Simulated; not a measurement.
# Pt2O6Li4, r2SCAN: a self-consistent calculation at fixed positions

Program: an electronic-structure code (development build), plane waves with its own PAW datasets. The cell is a known structure type with other elements put in, at an estimated volume. It was generated, and needn't be a real material. It carries a charge of -1 e.

## Input

Lengths are in Å, energies in eV and positions fractional. Keys for the starting density, mixing and convergence are left out.

```yaml
crystal:
  lattice:
    - [0.0, 5.429852, 0.0]
    - [4.772049, -2.714926, 0.0]
    - [0.0, 0.0, -4.797806]
  atoms:
    - { symbol: Pt, position: [0.1782, 0.0, 0.5] }
    - { symbol: Pt, position: [0.8218, 0.0, 0.0] }
    - { symbol: O, position: [0.1315, 0.0, 0.1297] }
    - { symbol: O, position: [0.8685, 0.0, 0.6297] }
    - { symbol: Li, position: [0.5198, 0.3516, 0.9847] }
    - { symbol: Li, position: [0.4802, 0.6484, 0.4847] }
    - { symbol: Li, position: [0.1682, 0.6484, 0.9847] }
    - { symbol: Li, position: [0.8318, 0.3516, 0.4847] }
    - { symbol: O, position: [0.4695, 0.3044, 0.5914] }
    - { symbol: O, position: [0.5305, 0.6956, 0.0914] }
    - { symbol: O, position: [0.1651, 0.6956, 0.5914] }
    - { symbol: O, position: [0.8349, 0.3044, 0.0914] }
kpoints:
  mp_grid: { grid: [4, 4, 4], shift: [0.0, 0.5, 0.0] }
magnetization:
  spin_polarized: false
scf:
  occupations: { method: fermi_dirac, width: 0.0166 }
  lower_state_search: "off"
hamiltonian:
  pseudopotentials: { kind: paw }
  xc: r2scan
total_charge: -1
basis:
  ecutwfc: 500
```

## Result

- Free energy: -29283.9443 eV per cell, -2440.3287 eV per atom (its zero depends on the PAW datasets)
- Energy extrapolated to zero smearing: -29283.9404 eV per cell
- Valence electrons: 85
- k-points at the start of the run: 18
- Spin: not polarised

Electrons near each atom are the smooth valence density's integral over a sphere (radii in Å: Pt 1.40, O 0.95, Li 1.40). The spheres may overlap, only waves up to 11 Å⁻¹ are summed, and the values aren't ionic charges.

| Atom | Electrons |
|---|---|
| Pt 1 | 19.31 |
| Pt 2 | 19.31 |
| O 3 | 6.02 |
| O 4 | 6.02 |
| Li 5 | 3.76 |
| Li 6 | 3.76 |
| Li 7 | 3.76 |
| Li 8 | 3.76 |
| O 9 | 6.00 |
| O 10 | 6.00 |
| O 11 | 6.00 |
| O 12 | 6.00 |

Long-wave Fourier components of the smooth valence density, as the integral over the cell of the density times exp(-iG·r), in electrons:

| h k l | d, Å | Re | Im |
|---|---|---|---|
| 0 1 0 | 4.772 | 26.5 | 0.00 |
| 1 0 0 | 4.720 | 12.1 | 0.00 |
| 1 -1 0 | 4.720 | 12.1 | 0.00 |
| 1 0 1 | 3.365 | 0.72 | 21.9 |
| 1 0 -1 | 3.365 | -0.72 | 21.9 |
| 1 -1 1 | 3.365 | 0.72 | 21.9 |
| 1 -1 -1 | 3.365 | -0.72 | 21.9 |
| 1 1 0 | 2.745 | 25.2 | 0.00 |
| 1 -2 0 | 2.745 | 25.2 | 0.00 |
| 2 -1 0 | 2.715 | -26.8 | 0.00 |
| 0 0 2 | 2.399 | 29.1 | -20.0 |
| 0 2 0 | 2.386 | 10.9 | 0.00 |
| 1 1 1 | 2.382 | -11.8 | 5.63 |
| 1 1 -1 | 2.382 | 11.8 | 5.63 |

This state isn't known to be the ground state.
